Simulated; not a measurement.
# Pd8Ce8, PBE: a self-consistent calculation at fixed positions

Program: an electronic-structure code (development build), plane waves with its own PAW datasets. The cell is disordered. It was generated, and needn't be a real material.

## Input

Lengths are in Å, energies in eV and positions fractional. Keys for the starting density, mixing and convergence are left out.

```yaml
crystal:
  lattice:
    - [7.83908, -1.028204, -2.273041]
    - [-0.082309, 6.960332, 0.286124]
    - [-0.317143, 1.101287, 6.894078]
  atoms:
    - { symbol: Pd, position: [0.735491, 0.34808, 0.035082] }
    - { symbol: Pd, position: [0.266648, 0.921732, 0.394371] }
    - { symbol: Pd, position: [0.960821, 0.629039, 0.114673] }
    - { symbol: Pd, position: [0.536852, 0.502617, 0.67397] }
    - { symbol: Pd, position: [0.812863, 0.368145, 0.717991] }
    - { symbol: Pd, position: [0.342619, 0.184799, 0.020238] }
    - { symbol: Pd, position: [0.134803, 0.938925, 0.818115] }
    - { symbol: Pd, position: [0.240145, 0.358001, 0.645468] }
    - { symbol: Ce, position: [0.572155, 0.407474, 0.316562] }
    - { symbol: Ce, position: [0.914654, 0.190867, 0.44789] }
    - { symbol: Ce, position: [0.687495, 0.865794, 0.187785] }
    - { symbol: Ce, position: [0.489541, 0.088131, 0.740604] }
    - { symbol: Ce, position: [0.00633, 0.115696, 0.062604] }
    - { symbol: Ce, position: [0.362454, 0.648562, 0.895594] }
    - { symbol: Ce, position: [0.775093, 0.834548, 0.72893] }
    - { symbol: Ce, position: [0.00894, 0.665255, 0.526944] }
kpoints:
  mp_grid: { grid: [3, 3, 3], shift: [0.0, 0.0, 0.5] }
magnetization:
  spin_polarized: false
scf:
  occupations: { method: fermi_dirac }
  lower_state_search: "off"
hamiltonian:
  pseudopotentials: { kind: paw }
  xc: pbe
basis:
  ecutwfc: 420
```

## Result

- Free energy: -108389.8719 eV per cell, -6774.3670 eV per atom (its zero depends on the PAW datasets)
- Energy extrapolated to zero smearing: -108389.1763 eV per cell
- Valence electrons: 240
- k-points at the start of the run: 14
- Spin: not polarised

Electrons near each atom are the smooth valence density's integral over a sphere (radii in Å: Pd 1.40, Ce 1.40). The spheres may overlap, only waves up to 11 Å⁻¹ are summed, and the values aren't ionic charges.

| Atom | Electrons |
|---|---|
| Pd 1 | 17.57 |
| Pd 2 | 17.17 |
| Pd 3 | 17.28 |
| Pd 4 | 17.62 |
| Pd 5 | 17.62 |
| Pd 6 | 17.43 |
| Pd 7 | 17.50 |
| Pd 8 | 17.52 |
| Ce 9 | 9.54 |
| Ce 10 | 9.61 |
| Ce 11 | 9.57 |
| Ce 12 | 9.59 |
| Ce 13 | 9.53 |
| Ce 14 | 9.57 |
| Ce 15 | 9.57 |
| Ce 16 | 9.58 |

Long-wave Fourier components of the smooth valence density, as its integral over the cell times exp(-iG·r), in electrons:

| h k l | d, Å | Re | Im |
|---|---|---|---|
| 1 0 0 | 7.720 | 6.95 | -0.08 |
| 0 1 0 | 6.802 | -10.7 | -21.3 |
| 0 0 1 | 6.499 | 13.4 | 33.8 |
| 1 0 -1 | 5.991 | -7.17 | 18.9 |
| 1 -1 0 | 5.341 | 5.21 | -48.7 |
| 0 1 1 | 5.126 | 18.2 | -21.0 |
| 1 -1 -1 | 5.070 | 3.04 | -30.6 |
| 1 1 0 | 4.895 | 17.0 | -17.7 |
| 0 1 -1 | 4.363 | -5.36 | 5.38 |
| 1 0 1 | 4.342 | 10.4 | 0.12 |
| 1 1 -1 | 4.081 | -8.47 | -11.4 |
| 2 0 -1 | 3.904 | -4.77 | 17.8 |
| 2 0 0 | 3.860 | -18.3 | 11.9 |
| 1 1 1 | 3.759 | -4.19 | 13.6 |

This state isn't known to be the ground state.
